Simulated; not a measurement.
# Tl2K2O2, PBE: a self-consistent calculation at fixed positions

Program: an electronic-structure code (development build), plane waves with its own PAW datasets. The cell matches entry 1528008 of the Crystallography Open Database, at 0.974 times its volume per atom.

## Input

Lengths are in Å, energies in eV and positions fractional. Keys for the starting density, mixing and convergence are left out.

```yaml
crystal:
  lattice:
    - [0.0, 3.589243, 0.0]
    - [6.378563, -1.794621, 0.0]
    - [1.769662, 0.0, -5.97428]
  atoms:
    - { symbol: Tl, position: [0.362, 0.724, 0.851] }
    - { symbol: Tl, position: [0.638, 0.276, 0.149] }
    - { symbol: K, position: [0.128, 0.256, 0.654] }
    - { symbol: K, position: [0.872, 0.744, 0.346] }
    - { symbol: O, position: [0.748, 0.496, 0.76] }
    - { symbol: O, position: [0.252, 0.504, 0.24] }
kpoints:
  mp_grid: { grid: [5, 3, 3], shift: [0.5, 0.0, 0.5] }
magnetization:
  spin_polarized: false
scf:
  occupations: { method: fermi_dirac }
  lower_state_search: "off"
hamiltonian:
  pseudopotentials: { kind: paw }
  xc: pbe
basis:
  ecutwfc: 420
```

## Result

- Free energy: -27099.3759 eV per cell, -4516.5627 eV per atom (its zero depends on the PAW datasets)
- Energy extrapolated to zero smearing: -27099.3759 eV per cell
- Valence electrons: 56
- k-points at the start of the run: 23
- Spin: not polarised

Electrons near each atom are the smooth valence density's integral over a sphere (radii in Å: Tl 1.40, K 1.40, O 0.95). The spheres may overlap, only waves up to 11 Å⁻¹ are summed, and the values aren't ionic charges.

| Atom | Electrons |
|---|---|
| Tl 1 | 11.26 |
| Tl 2 | 11.26 |
| K 3 | 7.91 |
| K 4 | 7.91 |
| O 5 | 5.54 |
| O 6 | 5.54 |

Long-wave Fourier components of the smooth valence density, as its integral over the cell times exp(-iG·r), in electrons:

| h k l | d, Å | Re | Im |
|---|---|---|---|
| 0 1 0 | 6.116 | -15.6 | 0.00 |
| 0 0 1 | 5.974 | 5.03 | 0.00 |
| 0 1 1 | 5.050 | -6.52 | 0.00 |
| 0 1 -1 | 3.772 | 1.54 | 0.00 |
| 1 0 0 | 3.444 | -2.63 | 0.00 |
| 1 -1 0 | 3.444 | -2.63 | 0.00 |
| 0 2 1 | 3.103 | 0.69 | 0.00 |
| 1 0 1 | 3.093 | -3.97 | 0.00 |
| 1 -1 -1 | 3.093 | -3.97 | 0.00 |
| 0 2 0 | 3.058 | -14.5 | 0.00 |
| 0 1 2 | 3.047 | -13.0 | 0.00 |
| 0 0 2 | 2.987 | -16.9 | 0.00 |
| 1 0 -1 | 2.886 | -14.1 | 0.00 |
| 1 -1 1 | 2.886 | -14.1 | 0.00 |

This state isn't known to be the ground state.
